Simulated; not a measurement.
# Cr2Ca2O6, r2SCAN: a self-consistent calculation at fixed positions

Program: an electronic-structure code (development build), plane waves with its own PAW datasets. The cell is a known structure type with other elements put in, then strained and with its atoms displaced. It was generated, and needn't be a real material.

## Input

Lengths are in Å, energies in eV and positions fractional. Keys for the starting density, mixing and convergence are left out.

```yaml
crystal:
  lattice:
    - [2.751796, 4.755986, -0.010945]
    - [-2.679847, 4.714446, -0.007434]
    - [-2.707048, 1.547905, 5.060793]
  atoms:
    - { symbol: Cr, position: [0.348489, 0.278646, 0.081118] }
    - { symbol: Cr, position: [0.63823, 0.705294, 0.925167] }
    - { symbol: Ca, position: [0.134543, 0.698321, 0.435491] }
    - { symbol: Ca, position: [0.856244, 0.293223, 0.567518] }
    - { symbol: O, position: [0.549318, 0.195481, 0.748732] }
    - { symbol: O, position: [0.259463, 0.811175, 0.75081] }
    - { symbol: O, position: [0.95438, 0.528184, 0.756942] }
    - { symbol: O, position: [0.467273, 0.813204, 0.241833] }
    - { symbol: O, position: [0.741374, 0.214374, 0.237192] }
    - { symbol: O, position: [0.052126, 0.504249, 0.236552] }
kpoints:
  mp_grid: { grid: [4, 5, 4], shift: [0.0, 0.5, 0.5] }
magnetization:
  spin_polarized: false
scf:
  occupations: { method: fermi_dirac }
  lower_state_search: "off"
hamiltonian:
  pseudopotentials: { kind: paw }
  xc: r2scan
basis:
  ecutwfc: 500
```

## Result

- Free energy: -13823.3324 eV per cell, -1382.3332 eV per atom (its zero depends on the PAW datasets)
- Energy extrapolated to zero smearing: -13823.0934 eV per cell
- Valence electrons: 84
- k-points at the start of the run: 40
- Spin: not polarised

Electrons near each atom are the smooth valence density's integral over a sphere (radii in Å: Cr 1.40, Ca 1.40, O 0.95). The spheres may overlap, only waves up to 11 Å⁻¹ are summed, and the values aren't ionic charges.

| Atom | Electrons |
|---|---|
| Cr 1 | 13.14 |
| Cr 2 | 13.12 |
| Ca 3 | 8.88 |
| Ca 4 | 8.84 |
| O 5 | 5.60 |
| O 6 | 5.61 |
| O 7 | 5.63 |
| O 8 | 5.61 |
| O 9 | 5.60 |
| O 10 | 5.64 |

Long-wave Fourier components of the smooth valence density, as its integral over the cell times exp(-iG·r), in electrons:

| h k l | d, Å | Re | Im |
|---|---|---|---|
| 0 0 1 | 5.062 | 7.72 | -0.20 |
| 1 1 0 | 4.525 | -7.54 | -0.26 |
| 1 0 0 | 4.523 | -5.01 | 0.05 |
| 0 1 1 | 4.472 | -6.57 | 0.31 |
| 1 0 -1 | 4.028 | -11.7 | -0.23 |
| 1 1 1 | 4.011 | -10.8 | -0.26 |
| 0 1 0 | 3.986 | -12.3 | 0.28 |
| 1 1 -1 | 2.967 | -22.6 | -2.74 |
| 1 0 1 | 2.959 | -22.3 | -0.21 |
| 0 1 2 | 2.947 | -24.5 | -0.86 |
| 2 1 0 | 2.747 | 15.7 | 4.70 |
| 1 -1 -1 | 2.716 | 14.6 | 0.37 |
| 1 2 1 | 2.711 | 16.4 | 4.11 |
| 1 0 -2 | 2.561 | 4.15 | -0.06 |

This state isn't known to be the ground state.
